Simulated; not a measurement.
# O6Sr2RhTeSnF2N2H4, PBE: a self-consistent calculation at fixed positions

Program: an electronic-structure code (development build), plane waves with its own PAW datasets. The cell is a stack of two films. It was generated, and needn't be a real material.

## Input

Lengths are in Å, energies in eV and positions fractional. Keys for the starting density, mixing and convergence are left out.

```yaml
crystal:
  lattice:
    - [5.172339, -0.093966, -0.017045]
    - [2.149212, -5.273678, -0.173284]
    - [-0.027561, 0.270386, 8.746977]
  atoms:
    - { symbol: O, position: [0.51809, 0.054217, 0.105357] }
    - { symbol: O, position: [0.75087, 0.753717, 0.370034] }
    - { symbol: O, position: [0.225283, 0.80997, 0.323318] }
    - { symbol: O, position: [0.985483, 0.102186, 0.051848] }
    - { symbol: O, position: [0.719164, 0.239133, 0.328616] }
    - { symbol: O, position: [0.033086, 0.62494, 0.089677] }
    - { symbol: Sr, position: [0.210736, 0.274922, 0.346228] }
    - { symbol: Sr, position: [0.545861, 0.576102, 0.082729] }
    - { symbol: Rh, position: [0.524773, 0.639839, 0.485826] }
    - { symbol: Te, position: [0.872231, 0.930648, 0.209561] }
    - { symbol: Sn, position: [0.373528, 0.902261, 0.93112] }
    - { symbol: F, position: [0.112536, 0.68926, 0.888091] }
    - { symbol: F, position: [0.553211, 0.305238, 0.606477] }
    - { symbol: "N", position: [0.112297, 0.206208, 0.784315] }
    - { symbol: "N", position: [0.560734, 0.806638, 0.708406] }
    - { symbol: H, position: [0.919415, 0.195986, 0.778844] }
    - { symbol: H, position: [0.77059, 0.797007, 0.705561] }
    - { symbol: H, position: [0.111444, 0.372476, 0.82557] }
    - { symbol: H, position: [0.551268, 0.635392, 0.673507] }
kpoints:
  mp_grid: { grid: [4, 4, 2], shift: [0.5, 0.5, 0.5] }
magnetization:
  spin_polarized: false
scf:
  occupations: { method: fermi_dirac }
  lower_state_search: "off"
hamiltonian:
  pseudopotentials: { kind: paw }
  xc: pbe
basis:
  ecutwfc: 420
```

## Result

- Free energy: -32339.1209 eV per cell, -1702.0590 eV per atom (its zero depends on the PAW datasets)
- Energy extrapolated to zero smearing: -32339.0064 eV per cell
- Valence electrons: 131
- k-points at the start of the run: 16
- Spin: not polarised

Electrons near each atom are the smooth valence density's integral over a sphere (radii in Å: O 0.95, Sr 1.40, Rh 1.40, Te 1.40, Sn 1.40, F 0.96, N 1.02, H 0.66). The spheres may overlap, only waves up to 11 Å⁻¹ are summed, and the values aren't ionic charges.

| Atom | Electrons |
|---|---|
| O 1 | 5.81 |
| O 2 | 5.73 |
| O 3 | 5.72 |
| O 4 | 5.72 |
| O 5 | 5.74 |
| O 6 | 5.74 |
| Sr 7 | 8.01 |
| Sr 8 | 8.35 |
| Rh 9 | 16.44 |
| Te 10 | 15.42 |
| Sn 11 | 12.84 |
| F 12 | 6.70 |
| F 13 | 6.62 |
| N 14 | 5.23 |
| N 15 | 5.20 |
| H 16 | 0.95 |
| H 17 | 0.86 |
| H 18 | 1.01 |
| H 19 | 1.04 |

Long-wave Fourier components of the smooth valence density, as its integral over the cell times exp(-iG·r), in electrons:

| h k l | d, Å | Re | Im |
|---|---|---|---|
| 0 0 1 | 8.734 | 7.29 | -23.6 |
| 0 1 0 | 5.226 | 9.88 | 22.5 |
| 1 0 0 | 4.754 | -13.6 | 1.39 |
| 0 1 -1 | 4.613 | 15.0 | 12.4 |
| 1 1 0 | 4.512 | 9.93 | -8.71 |
| 0 0 2 | 4.367 | 4.53 | 5.24 |
| 0 1 1 | 4.366 | 20.7 | -2.88 |
| 1 0 1 | 4.208 | 30.8 | -20.8 |
| 1 0 -1 | 4.144 | 5.78 | -1.80 |
| 1 1 -1 | 4.070 | -18.9 | 10.1 |
| 1 1 1 | 3.950 | 10.3 | -0.61 |
| 0 1 -2 | 3.459 | -6.81 | 9.44 |
| 0 1 2 | 3.252 | -20.6 | 10.2 |
| 1 0 2 | 3.246 | -3.29 | 0.77 |

This state isn't known to be the ground state.
